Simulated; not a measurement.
# S7Ga2Sc3Na, LDA: a self-consistent calculation at fixed positions

Program: an electronic-structure code (development build), plane waves with its own PAW datasets. The cell is a crystal's, with a point defect. It was generated, and needn't be a real material.

## Input

Lengths are in Å, energies in eV and positions fractional. Keys for the starting density, mixing and convergence are left out.

```yaml
crystal:
  lattice:
    - [7.671211, 0.031011, -0.056356]
    - [-3.808749, 6.591927, 0.125132]
    - [-0.045421, 0.090229, 6.179173]
  atoms:
    - { symbol: S, position: [0.340208, 0.6719, 0.761795] }
    - { symbol: S, position: [0.662345, 0.332797, 0.237019] }
    - { symbol: S, position: [0.65297, 0.82101, 0.245079] }
    - { symbol: S, position: [0.1749, 0.828419, 0.234327] }
    - { symbol: S, position: [0.171847, 0.346755, 0.228935] }
    - { symbol: S, position: [0.819137, 0.647766, 0.771886] }
    - { symbol: S, position: [0.34907, 0.177799, 0.761562] }
    - { symbol: Ga, position: [0.336199, 0.657914, 0.389623] }
    - { symbol: Ga, position: [0.655588, 0.332129, 0.604288] }
    - { symbol: Sc, position: [0.503567, 0.997663, 0.996722] }
    - { symbol: Sc, position: [1.3e-05, 0.511769, 0.004437] }
    - { symbol: Sc, position: [0.494537, 0.496957, 0.992373] }
    - { symbol: Na, position: [0.00248, 0.00013, 0.488] }
kpoints:
  mp_grid: { grid: [3, 3, 3], shift: [0.5, 0.0, 0.0] }
magnetization:
  spin_polarized: false
scf:
  occupations: { method: methfessel_paxton, width: 0.2461 }
  lower_state_search: "off"
hamiltonian:
  pseudopotentials: { kind: paw }
  xc: lda
basis:
  ecutwfc: 420
```

## Result

- Free energy: -21251.0957 eV per cell, -1634.6997 eV per atom (its zero depends on the PAW datasets)
- Energy extrapolated to zero smearing: -21251.1074 eV per cell
- Valence electrons: 110
- k-points at the start of the run: 14
- Spin: not polarised

Electrons near each atom are the smooth valence density's integral over a sphere (radii in Å: S 1.32, Ga 1.40, Sc 1.40, Na 1.40). The spheres may overlap, only waves up to 11 Å⁻¹ are summed, and the values aren't ionic charges.

| Atom | Electrons |
|---|---|
| S 1 | 5.37 |
| S 2 | 5.36 |
| S 3 | 5.33 |
| S 4 | 5.31 |
| S 5 | 5.34 |
| S 6 | 5.35 |
| S 7 | 5.36 |
| Ga 8 | 12.29 |
| Ga 9 | 12.21 |
| Sc 10 | 9.45 |
| Sc 11 | 9.49 |
| Sc 12 | 9.60 |
| Na 13 | 8.27 |

Long-wave Fourier components of the smooth valence density, as its integral over the cell times exp(-iG·r), in electrons:

| h k l | d, Å | Re | Im |
|---|---|---|---|
| 1 0 0 | 6.658 | -18.4 | -4.86 |
| 1 -1 0 | 6.609 | -9.74 | -4.63 |
| 0 1 0 | 6.605 | -17.5 | 4.70 |
| 0 0 1 | 6.177 | 4.61 | -5.51 |
| 0 1 1 | 4.579 | 0.96 | -0.71 |
| 1 -1 -1 | 4.576 | -24.3 | -2.77 |
| 1 0 1 | 4.532 | -15.3 | -4.22 |
| 1 0 -1 | 4.524 | 1.89 | 3.24 |
| 1 -1 1 | 4.452 | 8.00 | 1.80 |
| 0 1 -1 | 4.447 | -16.3 | 3.32 |
| 2 -1 0 | 3.835 | 23.5 | -0.39 |
| 1 1 0 | 3.833 | 16.4 | 1.49 |
| 1 -2 0 | 3.805 | 23.4 | 1.09 |
| 2 0 0 | 3.329 | 8.77 | -3.10 |

This state isn't known to be the ground state.
